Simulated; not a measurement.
# Ag2Er, r2SCAN0: a self-consistent calculation at fixed positions

Program: an electronic-structure code (development build), plane waves with its own PAW datasets. The cell is a crystal's, with a point defect. It was generated, and needn't be a real material.

## Input

Lengths are in Å, energies in eV and positions fractional. Keys for the starting density, mixing and convergence are left out.

```yaml
crystal:
  lattice:
    - [2.290903, 4.014268, -0.024714]
    - [-2.325391, 4.03418, -0.039354]
    - [0.01052, -0.02658, 3.341816]
  atoms:
    - { symbol: Ag, position: [0.335725, 0.314132, 0.460165] }
    - { symbol: Er, position: [0.707347, 0.675759, 0.493137], spin: 3.0 }
    - { symbol: Ag, position: [0.972622, 0.031782, 0.944561] }
kpoints:
  mp_grid: { grid: [3, 3, 3], shift: [0, 0, 0] }
magnetization:
  spin_polarized: true
scf:
  occupations: { method: fermi_dirac }
hamiltonian:
  pseudopotentials: { kind: paw }
  xc: r2scan0
basis:
  ecutwfc: 500
```

## Result

The hybrid ran on the mesh above. Its free energy and density were then corrected to a 5×5×5 mesh, by adding the change that an r2SCAN run showed between the two meshes.

- Free energy: -27301.2264 eV per cell, -9100.4088 eV per atom (its zero depends on the PAW datasets)
- Valence electrons: 60
- k-points at the start of the run: 14
- Spin: collinear
- Total spin moment of the cell: about 3.4 μB

Electrons near each atom are the smooth valence density's integral over a sphere (radii in Å: Ag 1.40, Er 1.40). The spheres may overlap, only waves up to 11 Å⁻¹ are summed, and the values aren't ionic charges. The spin moments are the program's own, from other spheres that don't overlap.

| Atom | Electrons | Spin moment, μB |
|---|---|---|
| Ag 1 | 18.25 | 0.01 |
| Er 2 | 19.93 | 3.12 |
| Ag 3 | 18.14 | 0.02 |

Long-wave Fourier components of the smooth valence density, as its integral over the cell times exp(-iG·r), in electrons:

| h k l | d, Å | Re | Im |
|---|---|---|---|
| 1 1 0 | 4.024 | -6.28 | 0.47 |
| 0 1 0 | 4.019 | 1.30 | -1.79 |
| 1 0 0 | 3.990 | 2.68 | 5.85 |
| 0 0 1 | 3.341 | -15.6 | 0.63 |
| 1 1 -1 | 2.591 | 24.5 | -6.22 |
| 0 1 -1 | 2.586 | 21.6 | -8.69 |
| 1 0 -1 | 2.565 | 21.6 | -6.59 |
| 1 0 1 | 2.558 | 16.6 | 3.95 |
| 0 1 1 | 2.553 | 18.8 | 1.40 |
| 1 1 1 | 2.551 | 28.0 | 5.45 |
| 1 2 0 | 2.328 | 30.5 | -4.24 |
| 2 1 0 | 2.311 | 29.6 | -3.94 |
| 1 -1 0 | 2.308 | 30.6 | -0.03 |
| 2 2 0 | 2.012 | 6.93 | 1.68 |

This state isn't known to be the ground state. A hybrid can settle in a wrong state on a partly filled d or f shell, so these values are doubtful.
